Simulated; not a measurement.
# Pr2S4Rb2, LDA: a self-consistent calculation at fixed positions

Program: an electronic-structure code (development build), plane waves with its own PAW datasets. The cell is strained, with displaced atoms. It was generated, and needn't be a real material.

## Input

Lengths are in Å, energies in eV and positions fractional. Keys for the starting density, mixing and convergence are left out.

```yaml
crystal:
  lattice:
    - [6.421575, 3.719078, 0.064095]
    - [-2.148563, 3.733001, -0.015029]
    - [2.21206, 1.249615, 7.752728]
  atoms:
    - { symbol: Pr, position: [0.018229, 0.526224, 0.525358] }
    - { symbol: Pr, position: [0.496891, 0.958565, 0.477713] }
    - { symbol: S, position: [0.247013, 0.481012, 0.679631] }
    - { symbol: S, position: [0.758363, 0.95449, 0.724266] }
    - { symbol: S, position: [0.250254, 0.983983, 0.311661] }
    - { symbol: S, position: [0.706871, 0.49518, 0.344541] }
    - { symbol: Rb, position: [0.000839, 0.954904, 0.996537] }
    - { symbol: Rb, position: [0.462156, 0.533806, 0.033513] }
kpoints:
  mp_grid: { grid: [3, 4, 3], shift: [0.0, 0.0, 0.5] }
magnetization:
  spin_polarized: false
scf:
  occupations: { method: cold, width: 0.0143 }
hamiltonian:
  pseudopotentials: { kind: paw }
  xc: lda
basis:
  ecutwfc: 420
```

## Result

- Free energy: -23335.0868 eV per cell, -2916.8859 eV per atom (its zero depends on the PAW datasets)
- Energy extrapolated to zero smearing: -23335.0855 eV per cell
- Valence electrons: 68
- k-points at the start of the run: 19
- Spin: not polarised

Electrons near each atom are the smooth valence density's integral over a sphere (radii in Å: Pr 1.40, S 1.32, Rb 1.40). The spheres may overlap, only waves up to 11 Å⁻¹ are summed, and the values aren't ionic charges.

| Atom | Electrons |
|---|---|
| Pr 1 | 10.48 |
| Pr 2 | 10.48 |
| S 3 | 5.41 |
| S 4 | 5.22 |
| S 5 | 5.37 |
| S 6 | 5.35 |
| Rb 7 | 7.45 |
| Rb 8 | 7.47 |

Long-wave Fourier components of the smooth valence density, as its integral over the cell times exp(-iG·r), in electrons:

| h k l | d, Å | Re | Im |
|---|---|---|---|
| 0 0 1 | 7.730 | -15.1 | -0.43 |
| 1 0 0 | 7.032 | -0.94 | -3.40 |
| 1 0 1 | 6.300 | -0.23 | 6.49 |
| 1 0 -1 | 4.531 | 2.09 | -5.02 |
| 0 1 0 | 4.307 | -0.43 | 7.43 |
| 1 0 2 | 3.964 | -2.73 | -5.33 |
| 0 0 2 | 3.865 | 14.5 | -0.18 |
| 0 1 -1 | 3.774 | 1.95 | 0.55 |
| 0 1 1 | 3.751 | 1.73 | -1.71 |
| 1 1 0 | 3.681 | -3.34 | 1.62 |
| 2 0 1 | 3.673 | 0.17 | 3.03 |
| 1 -1 0 | 3.665 | -2.24 | 2.00 |
| 1 -1 1 | 3.558 | 10.6 | 0.66 |
| 1 1 1 | 3.553 | 9.64 | -0.83 |

This state isn't known to be the ground state.
